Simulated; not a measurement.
# Ga8Er2V4, PBE: a self-consistent calculation at fixed positions

Program: an electronic-structure code (development build), plane waves with its own PAW datasets. The cell is strained, with displaced atoms. It was generated, and needn't be a real material.

## Input

Lengths are in Å, energies in eV and positions fractional. Keys for the starting density, mixing and convergence are left out.

```yaml
crystal:
  lattice:
    - [0.141068, 6.688618, 5.409031]
    - [3.426399, -3.318159, 2.760324]
    - [3.3806, 3.365794, -2.642841]
  atoms:
    - { symbol: Ga, position: [0.144225, 0.13128, 0.439089] }
    - { symbol: Ga, position: [0.628439, 0.646229, 0.970098] }
    - { symbol: Ga, position: [0.146682, 0.552001, 0.862352] }
    - { symbol: Ga, position: [0.670144, 0.042237, 0.332011] }
    - { symbol: Ga, position: [0.351423, 0.324188, 0.045225] }
    - { symbol: Ga, position: [0.834368, 0.883429, 0.552384] }
    - { symbol: Ga, position: [0.350799, 0.94349, 0.651083] }
    - { symbol: Ga, position: [0.836191, 0.435089, 0.148044] }
    - { symbol: Er, position: [0.992616, 0.011262, 0.021166] }
    - { symbol: Er, position: [0.500275, 0.487546, 0.483214] }
    - { symbol: V, position: [0.371298, 0.906208, 0.142625] }
    - { symbol: V, position: [0.883673, 0.403961, 0.662458] }
    - { symbol: V, position: [0.148823, 0.60154, 0.385705] }
    - { symbol: V, position: [0.635283, 0.13512, 0.878255] }
kpoints:
  mp_grid: { grid: [2, 4, 4], shift: [0.5, 0.5, 0.5] }
magnetization:
  spin_polarized: false
scf:
  occupations: { method: fermi_dirac }
  lower_state_search: "off"
hamiltonian:
  pseudopotentials: { kind: paw }
  xc: pbe
basis:
  ecutwfc: 420
```

## Result

- Free energy: -66089.4717 eV per cell, -4720.6765 eV per atom (its zero depends on the PAW datasets)
- Energy extrapolated to zero smearing: -66088.7798 eV per cell
- Valence electrons: 200
- k-points at the start of the run: 16
- Spin: not polarised

Electrons near each atom are the smooth valence density's integral over a sphere (radii in Å: Ga 1.40, Er 1.40, V 1.40). The spheres may overlap, only waves up to 11 Å⁻¹ are summed, and the values aren't ionic charges.

| Atom | Electrons |
|---|---|
| Ga 1 | 12.18 |
| Ga 2 | 12.16 |
| Ga 3 | 12.11 |
| Ga 4 | 12.25 |
| Ga 5 | 12.24 |
| Ga 6 | 12.17 |
| Ga 7 | 12.14 |
| Ga 8 | 12.19 |
| Er 9 | 20.06 |
| Er 10 | 20.01 |
| V 11 | 12.13 |
| V 12 | 12.06 |
| V 13 | 12.07 |
| V 14 | 12.15 |

Long-wave Fourier components of the smooth valence density, as its integral over the cell times exp(-iG·r), in electrons:

| h k l | d, Å | Re | Im |
|---|---|---|---|
| 1 0 0 | 8.407 | -1.61 | 1.20 |
| 0 1 0 | 5.335 | 3.13 | -6.44 |
| 0 0 1 | 5.242 | 3.45 | -6.04 |
| 1 0 1 | 4.803 | 2.45 | 5.83 |
| 1 -1 0 | 4.735 | 2.46 | 3.58 |
| 1 1 0 | 4.304 | 11.7 | -0.16 |
| 2 0 0 | 4.204 | 3.08 | 0.87 |
| 0 1 -1 | 4.202 | 9.46 | 0.08 |
| 1 0 -1 | 4.162 | 9.26 | 0.70 |
| 1 -1 1 | 4.120 | -0.86 | -10.4 |
| 2 0 1 | 3.567 | 1.29 | 2.65 |
| 2 -1 0 | 3.485 | -7.67 | 7.97 |
| 1 1 -1 | 3.478 | -0.53 | 1.05 |
| 0 1 1 | 3.402 | 2.63 | -8.73 |

This state isn't known to be the ground state.
